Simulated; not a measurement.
# Pd3Cm, PBE: a self-consistent calculation at fixed positions

Program: an electronic-structure code (development build), plane waves with its own PAW datasets. The cell is strained, with displaced atoms. It was generated, and needn't be a real material.

## Input

Lengths are in Å, energies in eV and positions fractional. Keys for the starting density, mixing and convergence are left out.

```yaml
crystal:
  lattice:
    - [4.19652, -0.025767, -0.010737]
    - [-0.025767, 4.228082, 0.012434]
    - [-0.010737, 0.012434, 4.195991]
  atoms:
    - { symbol: Pd, position: [0.975831, 0.487386, 0.489212] }
    - { symbol: Pd, position: [0.568257, 0.953563, 0.527162] }
    - { symbol: Pd, position: [0.53662, 0.504986, 0.987912] }
    - { symbol: Cm, position: [0.016196, 0.00135, 0.012093] }
kpoints:
  mp_grid: { grid: [4, 4, 4], shift: [0.5, 0.5, 0.0] }
magnetization:
  spin_polarized: true
scf:
  occupations: { method: fermi_dirac }
hamiltonian:
  pseudopotentials: { kind: paw }
  xc: pbe
basis:
  ecutwfc: 420
```

## Result

- Free energy: -37115.5524 eV per cell, -9278.8881 eV per atom (its zero depends on the PAW datasets)
- Energy extrapolated to zero smearing: -37115.5187 eV per cell
- Valence electrons: 72
- k-points at the start of the run: 32
- Spin: collinear
- Total spin moment of the cell: about 7.0 μB

Electrons near each atom are the smooth valence density's integral over a sphere (radii in Å: Pd 1.40, Cm 1.40). The spheres may overlap, only waves up to 11 Å⁻¹ are summed, and the values aren't ionic charges. The spin moments are the program's own, from other spheres that don't overlap.

| Atom | Electrons | Spin moment, μB |
|---|---|---|
| Pd 1 | 17.31 | 0.02 |
| Pd 2 | 17.34 | 0.03 |
| Pd 3 | 17.29 | 0.03 |
| Cm 4 | 15.49 | 6.58 |

Long-wave Fourier components of the smooth valence density, as its integral over the cell times exp(-iG·r), in electrons:

| h k l | d, Å | Re | Im |
|---|---|---|---|
| 0 1 0 | 4.228 | -2.27 | 3.32 |
| 1 0 0 | 4.196 | -0.28 | 10.1 |
| 0 0 1 | 4.196 | -1.55 | 1.58 |
| 1 -1 0 | 2.997 | 0.58 | 3.68 |
| 0 1 1 | 2.987 | -2.15 | -0.99 |
| 1 0 -1 | 2.975 | -1.88 | -0.67 |
| 0 1 -1 | 2.970 | -0.83 | -3.15 |
| 1 1 0 | 2.960 | -2.13 | -5.05 |
| 1 0 1 | 2.960 | -3.84 | -8.91 |
| 1 -1 -1 | 2.448 | 34.5 | -7.73 |
| 1 -1 1 | 2.430 | 32.2 | -8.51 |
| 1 1 1 | 2.420 | 34.7 | -3.23 |
| 1 1 -1 | 2.418 | 35.1 | -1.56 |
| 0 2 0 | 2.114 | 28.6 | 5.09 |

This state isn't known to be the ground state. An open f shell has many self-consistent states, and a run often ends in a higher one.
